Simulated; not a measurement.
# Ga4Ba, PBE: a self-consistent calculation at fixed positions

Program: an electronic-structure code (development build), plane waves with its own PAW datasets. The cell matches entry 2311014 of the Crystallography Open Database, at 0.991 times its volume per atom.

## Input

Lengths are in Å, energies in eV and positions fractional. Keys for the starting density, mixing and convergence are left out.

```yaml
crystal:
  lattice:
    - [0.0, 4.545736, 0.0]
    - [4.545736, 0.0, 0.0]
    - [2.272868, 2.272868, -5.388092]
  atoms:
    - { symbol: Ga, position: [0.75, 0.25, 0.5] }
    - { symbol: Ga, position: [0.25, 0.75, 0.5] }
    - { symbol: Ga, position: [0.377, 0.377, 0.246] }
    - { symbol: Ga, position: [0.623, 0.623, 0.754] }
    - { symbol: Ba, position: [0.0, 0.0, 0.0] }
kpoints:
  mp_grid: { grid: [4, 4, 4], shift: [0.0, 0.0, 0.5] }
magnetization:
  spin_polarized: false
scf:
  occupations: { method: fermi_dirac }
  lower_state_search: "off"
hamiltonian:
  pseudopotentials: { kind: paw }
  xc: pbe
basis:
  ecutwfc: 420
```

## Result

- Free energy: -21083.9560 eV per cell, -4216.7912 eV per atom (its zero depends on the PAW datasets)
- Energy extrapolated to zero smearing: -21083.9365 eV per cell
- Valence electrons: 62
- k-points at the start of the run: 11
- Spin: not polarised

Electrons near each atom are the smooth valence density's integral over a sphere (radii in Å: Ga 1.40, Ba 1.40). The spheres may overlap, only waves up to 11 Å⁻¹ are summed, and the values aren't ionic charges.

| Atom | Electrons |
|---|---|
| Ga 1 | 12.01 |
| Ga 2 | 12.01 |
| Ga 3 | 12.06 |
| Ga 4 | 12.06 |
| Ba 5 | 7.34 |

Long-wave Fourier components of the smooth valence density, as its integral over the cell times exp(-iG·r), in electrons:

| h k l | d, Å | Re | Im |
|---|---|---|---|
| 0 0 1 | 5.388 | -15.4 | 0.00 |
| 0 1 0 | 4.188 | -9.70 | 0.00 |
| 0 1 1 | 4.188 | -9.70 | 0.00 |
| 1 0 0 | 4.188 | -9.70 | 0.00 |
| 1 0 1 | 4.188 | -9.70 | 0.00 |
| 1 1 1 | 3.214 | 3.75 | 0.00 |
| 1 -1 0 | 3.214 | 3.75 | 0.00 |
| 0 1 2 | 2.818 | 14.9 | 0.00 |
| 0 1 -1 | 2.818 | 14.9 | 0.00 |
| 1 0 2 | 2.818 | 14.9 | 0.00 |
| 1 0 -1 | 2.818 | 14.9 | 0.00 |
| 1 1 0 | 2.760 | 20.6 | 0.00 |
| 1 1 2 | 2.760 | 20.6 | 0.00 |
| 1 -1 1 | 2.760 | 20.6 | 0.00 |

This state isn't known to be the ground state.
